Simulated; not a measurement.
# BiNdN2, PBE: a self-consistent calculation at fixed positions

Program: an electronic-structure code (development build), plane waves with its own PAW datasets. The cell is a known structure type with other elements put in, then strained and with its atoms displaced. It was generated, and needn't be a real material.

## Input

Lengths are in Å, energies in eV and positions fractional. Keys for the starting density, mixing and convergence are left out.

```yaml
crystal:
  lattice:
    - [1.975359, 3.526333, 0.006415]
    - [-2.040609, 3.564005, 0.050814]
    - [-2.087073, 1.25132, 6.442051]
  atoms:
    - { symbol: Bi, position: [0.997808, 0.993722, 0.002674] }
    - { symbol: Nd, position: [0.554842, 0.963107, 0.548916] }
    - { symbol: "N", position: [0.074653, 0.792165, 0.301795] }
    - { symbol: "N", position: [0.899765, 0.186616, 0.699444] }
kpoints:
  mp_grid: { grid: [5, 6, 3], shift: [0.5, 0.0, 0.5] }
magnetization:
  spin_polarized: false
scf:
  occupations: { method: cold, width: 0.0402 }
  lower_state_search: "off"
hamiltonian:
  pseudopotentials: { kind: paw }
  xc: pbe
basis:
  ecutwfc: 420
```

## Result

- Free energy: -20492.1064 eV per cell, -5123.0266 eV per atom (its zero depends on the PAW datasets)
- Energy extrapolated to zero smearing: -20492.1042 eV per cell
- Valence electrons: 39
- k-points at the start of the run: 46
- Spin: not polarised

Electrons near each atom are the smooth valence density's integral over a sphere (radii in Å: Bi 1.40, Nd 1.40, N 1.02). The spheres may overlap, only waves up to 11 Å⁻¹ are summed, and the values aren't ionic charges.

| Atom | Electrons |
|---|---|
| Bi 1 | 13.23 |
| Nd 2 | 11.43 |
| N 3 | 4.75 |
| N 4 | 4.86 |

Long-wave Fourier components of the smooth valence density, as its integral over the cell times exp(-iG·r), in electrons:

| h k l | d, Å | Re | Im |
|---|---|---|---|
| 0 0 1 | 6.409 | -1.22 | 3.22 |
| 0 1 1 | 3.480 | 7.42 | 1.22 |
| 1 1 0 | 3.476 | 7.21 | 2.16 |
| 1 0 0 | 3.405 | 8.20 | 3.27 |
| 1 1 1 | 3.343 | 18.1 | -2.33 |
| 0 1 0 | 3.278 | 17.9 | 2.16 |
| 1 0 -1 | 3.272 | 17.4 | 0.11 |
| 0 0 2 | 3.204 | 8.32 | -4.34 |
| 0 1 2 | 2.877 | 7.68 | -2.62 |
| 1 1 -1 | 2.832 | 7.77 | 0.80 |
| 1 0 1 | 2.797 | 7.02 | -4.06 |
| 1 1 2 | 2.627 | -3.45 | 2.94 |
| 1 0 -2 | 2.589 | -4.57 | -1.69 |
| 0 1 -1 | 2.563 | -3.97 | -2.80 |

This state isn't known to be the ground state.
